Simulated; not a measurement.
# Se8La4Cu3, a composed functional: a self-consistent calculation at fixed positions

Program: an electronic-structure code (development build), plane waves with its own PAW datasets. The cell is a crystal's, with a point defect. It was generated, and needn't be a real material.

## Input

Lengths are in Å, energies in eV and positions fractional. Keys for the starting density, mixing and convergence are left out.

```yaml
crystal:
  lattice:
    - [7.089161, 0.03203, 0.037568]
    - [0.035637, 7.786329, 0.063774]
    - [-0.94851, 0.055615, 7.284964]
  atoms:
    - { symbol: Se, position: [0.590797, 0.279048, 0.00552] }
    - { symbol: Se, position: [0.414623, 0.769683, 0.498314] }
    - { symbol: Se, position: [0.42499, 0.723138, 0.001809] }
    - { symbol: Se, position: [0.583438, 0.221889, 0.50325] }
    - { symbol: La, position: [0.306609, 0.04574, 0.196926] }
    - { symbol: La, position: [0.6881, 0.550568, 0.305466] }
    - { symbol: La, position: [0.688826, 0.951435, 0.79249] }
    - { symbol: La, position: [0.305052, 0.451006, 0.702327] }
    - { symbol: Se, position: [0.096386, 0.399695, 0.282463] }
    - { symbol: Se, position: [0.900019, 0.886231, 0.220627] }
    - { symbol: Se, position: [0.909406, 0.609662, 0.718979] }
    - { symbol: Se, position: [0.092361, 0.110838, 0.776049] }
    - { symbol: Cu, position: [0.067947, 0.65905, 0.053758] }
    - { symbol: Cu, position: [0.924852, 0.157671, 0.444639] }
    - { symbol: Cu, position: [0.920033, 0.339766, 0.953346] }
kpoints:
  mp_grid: { grid: [3, 3, 3], shift: [0.5, 0.0, 0.5] }
magnetization:
  spin_polarized: false
scf:
  occupations: { method: fermi_dirac, width: 0.0607 }
  lower_state_search: "off"
hamiltonian:
  pseudopotentials: { kind: paw }
  xc:
    exchange: { pbe: { weight: 1.0, kappa: 0.936, mu: 0.1854 } }
    correlation: lyp
basis:
  ecutwfc: 420
```

## Result

- Free energy: -88324.7066 eV per cell, -5888.3138 eV per atom (its zero depends on the PAW datasets)
- Energy extrapolated to zero smearing: -88324.6599 eV per cell
- Valence electrons: 229
- k-points at the start of the run: 14
- Spin: not polarised

Electrons near each atom are the smooth valence density's integral over a sphere (radii in Å: Se 1.40, La 1.40, Cu 1.40). The spheres may overlap, only waves up to 11 Å⁻¹ are summed, and the values aren't ionic charges.

| Atom | Electrons |
|---|---|
| Se 1 | 15.13 |
| Se 2 | 15.09 |
| Se 3 | 15.11 |
| Se 4 | 15.14 |
| La 5 | 8.11 |
| La 6 | 8.15 |
| La 7 | 8.13 |
| La 8 | 8.13 |
| Se 9 | 15.07 |
| Se 10 | 15.02 |
| Se 11 | 15.02 |
| Se 12 | 15.02 |
| Cu 13 | 18.33 |
| Cu 14 | 18.29 |
| Cu 15 | 18.37 |

Long-wave Fourier components of the smooth valence density, as its integral over the cell times exp(-iG·r), in electrons:

| h k l | d, Å | Re | Im |
|---|---|---|---|
| 0 1 0 | 7.785 | -11.1 | -13.8 |
| 0 0 1 | 7.289 | 16.1 | -7.00 |
| 1 0 0 | 7.034 | 33.2 | 10.4 |
| 1 0 -1 | 5.408 | 16.0 | -0.22 |
| 0 1 1 | 5.365 | -13.2 | 11.1 |
| 0 1 -1 | 5.278 | -24.2 | 15.1 |
| 1 1 0 | 5.248 | 10.8 | -8.02 |
| 1 -1 0 | 5.191 | -27.6 | 17.4 |
| 1 0 1 | 4.775 | 12.3 | -9.74 |
| 1 -1 -1 | 4.449 | -18.0 | -16.5 |
| 1 1 -1 | 4.434 | -14.4 | 10.5 |
| 1 1 1 | 4.104 | 3.71 | 1.71 |
| 1 -1 1 | 4.037 | -15.5 | -16.2 |
| 0 2 0 | 3.893 | -39.0 | -15.9 |

This state isn't known to be the ground state.
